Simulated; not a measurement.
# Pd8Gd8, PBE: a self-consistent calculation at fixed positions

Program: an electronic-structure code (development build), plane waves with its own PAW datasets. The cell is a known structure type with other elements put in, then strained and with its atoms displaced. It was generated, and needn't be a real material.

## Input

Lengths are in Å, energies in eV and positions fractional. Keys for the starting density, mixing and convergence are left out.

```yaml
crystal:
  lattice:
    - [5.761294, 0.002471, 0.013875]
    - [0.004664, 10.913802, -0.047058]
    - [-0.972043, -0.025117, 5.694787]
  atoms:
    - { symbol: Pd, position: [0.905475, 0.424148, 0.443043] }
    - { symbol: Pd, position: [0.146912, 0.906361, 0.590099] }
    - { symbol: Gd, position: [0.861871, 0.702318, 0.35721] }
    - { symbol: Gd, position: [0.093294, 0.186958, 0.612501] }
    - { symbol: Pd, position: [0.650321, 0.254469, 0.651021] }
    - { symbol: Pd, position: [0.360377, 0.760858, 0.354983] }
    - { symbol: Pd, position: [0.433069, 0.447779, 0.854636] }
    - { symbol: Pd, position: [0.606681, 0.921989, 0.142186] }
    - { symbol: Pd, position: [0.085477, 0.246985, 0.096991] }
    - { symbol: Pd, position: [0.937024, 0.756556, 0.874291] }
    - { symbol: Gd, position: [0.417606, 0.732838, 0.871983] }
    - { symbol: Gd, position: [0.576018, 0.212631, 0.151038] }
    - { symbol: Gd, position: [0.092916, 0.997906, 0.028006] }
    - { symbol: Gd, position: [0.914321, 0.512307, 0.969266] }
    - { symbol: Gd, position: [0.610035, 0.9805, 0.623549] }
    - { symbol: Gd, position: [0.388011, 0.47231, 0.396681] }
kpoints:
  mp_grid: { grid: [3, 2, 3], shift: [0.5, 0.0, 0.5] }
magnetization:
  spin_polarized: false
scf:
  occupations: { method: fermi_dirac }
  lower_state_search: "off"
hamiltonian:
  pseudopotentials: { kind: paw }
  xc: pbe
basis:
  ecutwfc: 420
```

## Result

- Free energy: -130394.9195 eV per cell, -8149.6825 eV per atom (its zero depends on the PAW datasets)
- Energy extrapolated to zero smearing: -130391.5538 eV per cell
- Valence electrons: 288
- k-points at the start of the run: 10
- Spin: not polarised

Electrons near each atom are the smooth valence density's integral over a sphere (radii in Å: Pd 1.40, Gd 1.40). The spheres may overlap, only waves up to 11 Å⁻¹ are summed, and the values aren't ionic charges.

| Atom | Electrons |
|---|---|
| Pd 1 | 17.33 |
| Pd 2 | 17.49 |
| Gd 3 | 15.94 |
| Gd 4 | 15.94 |
| Pd 5 | 17.37 |
| Pd 6 | 17.42 |
| Pd 7 | 17.31 |
| Pd 8 | 17.39 |
| Pd 9 | 17.35 |
| Pd 10 | 17.43 |
| Gd 11 | 16.01 |
| Gd 12 | 15.89 |
| Gd 13 | 15.97 |
| Gd 14 | 15.93 |
| Gd 15 | 15.93 |
| Gd 16 | 15.92 |

Long-wave Fourier components of the smooth valence density, as its integral over the cell times exp(-iG·r), in electrons:

| h k l | d, Å | Re | Im |
|---|---|---|---|
| 0 1 0 | 10.914 | 3.51 | 5.83 |
| 0 0 1 | 5.697 | 1.89 | 4.03 |
| 1 0 0 | 5.681 | 2.86 | 0.17 |
| 0 2 0 | 5.457 | -18.8 | 31.5 |
| 0 1 -1 | 5.068 | 0.26 | -1.14 |
| 1 -1 0 | 5.041 | -7.91 | -3.33 |
| 1 1 0 | 5.038 | 6.32 | -7.76 |
| 0 1 1 | 5.032 | 4.56 | 9.17 |
| 1 0 -1 | 4.405 | 2.40 | -2.07 |
| 1 1 -1 | 4.093 | -5.68 | -19.9 |
| 1 -1 -1 | 4.076 | 4.74 | -8.14 |
| 0 2 -1 | 3.958 | 2.04 | -16.2 |
| 1 -2 0 | 3.937 | -8.61 | 11.7 |
| 1 2 0 | 3.934 | -0.42 | -13.5 |

This state isn't known to be the ground state.
